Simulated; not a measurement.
# Sn3Y, r2SCAN: a self-consistent calculation at fixed positions

Program: an electronic-structure code (development build), plane waves with its own PAW datasets. The cell matches entry 4343790 of the Crystallography Open Database, at 1.009 times its volume per atom.

## Input

Lengths are in Å, energies in eV and positions fractional. Keys for the starting density, mixing and convergence are left out.

```yaml
crystal:
  lattice:
    - [4.680413, 0.0, 0.0]
    - [0.0, 4.680413, 0.0]
    - [0.0, 0.0, 4.680413]
  atoms:
    - { symbol: Sn, position: [0.0, 0.5, 0.5] }
    - { symbol: Sn, position: [0.5, 0.0, 0.5] }
    - { symbol: Sn, position: [0.5, 0.5, 0.0] }
    - { symbol: "Y", position: [0.0, 0.0, 0.0] }
kpoints:
  mp_grid: { grid: [4, 4, 4], shift: [0.5, 0.5, 0.5] }
magnetization:
  spin_polarized: false
scf:
  occupations: { method: fermi_dirac }
  lower_state_search: "off"
hamiltonian:
  pseudopotentials: { kind: paw }
  xc: r2scan
basis:
  ecutwfc: 500
```

## Result

- Free energy: -21977.3100 eV per cell, -5494.3275 eV per atom (its zero depends on the PAW datasets)
- Energy extrapolated to zero smearing: -21977.2625 eV per cell
- Valence electrons: 53
- k-points at the start of the run: 4
- Spin: not polarised

Electrons near each atom are the smooth valence density's integral over a sphere (radii in Å: Sn 1.40, Y 1.40). The spheres may overlap, only waves up to 11 Å⁻¹ are summed, and the values aren't ionic charges.

| Atom | Electrons |
|---|---|
| Sn 1 | 12.25 |
| Sn 2 | 12.25 |
| Sn 3 | 12.25 |
| Y 4 | 8.82 |

Long-wave Fourier components of the smooth valence density, as its integral over the cell times exp(-iG·r), in electrons:

| h k l | d, Å | Re | Im |
|---|---|---|---|
| 0 0 1 | 4.680 | -3.20 | 0.00 |
| 0 1 0 | 4.680 | -3.20 | 0.00 |
| 1 0 0 | 4.680 | -3.20 | 0.00 |
| 0 1 1 | 3.310 | -3.14 | 0.00 |
| 0 1 -1 | 3.310 | -3.14 | 0.00 |
| 1 0 1 | 3.310 | -3.14 | 0.00 |
| 1 0 -1 | 3.310 | -3.14 | 0.00 |
| 1 1 0 | 3.310 | -3.14 | 0.00 |
| 1 -1 0 | 3.310 | -3.14 | 0.00 |
| 1 1 1 | 2.702 | 26.7 | 0.00 |
| 1 1 -1 | 2.702 | 26.7 | 0.00 |
| 1 -1 1 | 2.702 | 26.7 | 0.00 |
| 1 -1 -1 | 2.702 | 26.7 | 0.00 |
| 0 0 2 | 2.340 | 22.7 | 0.00 |

This state isn't known to be the ground state.
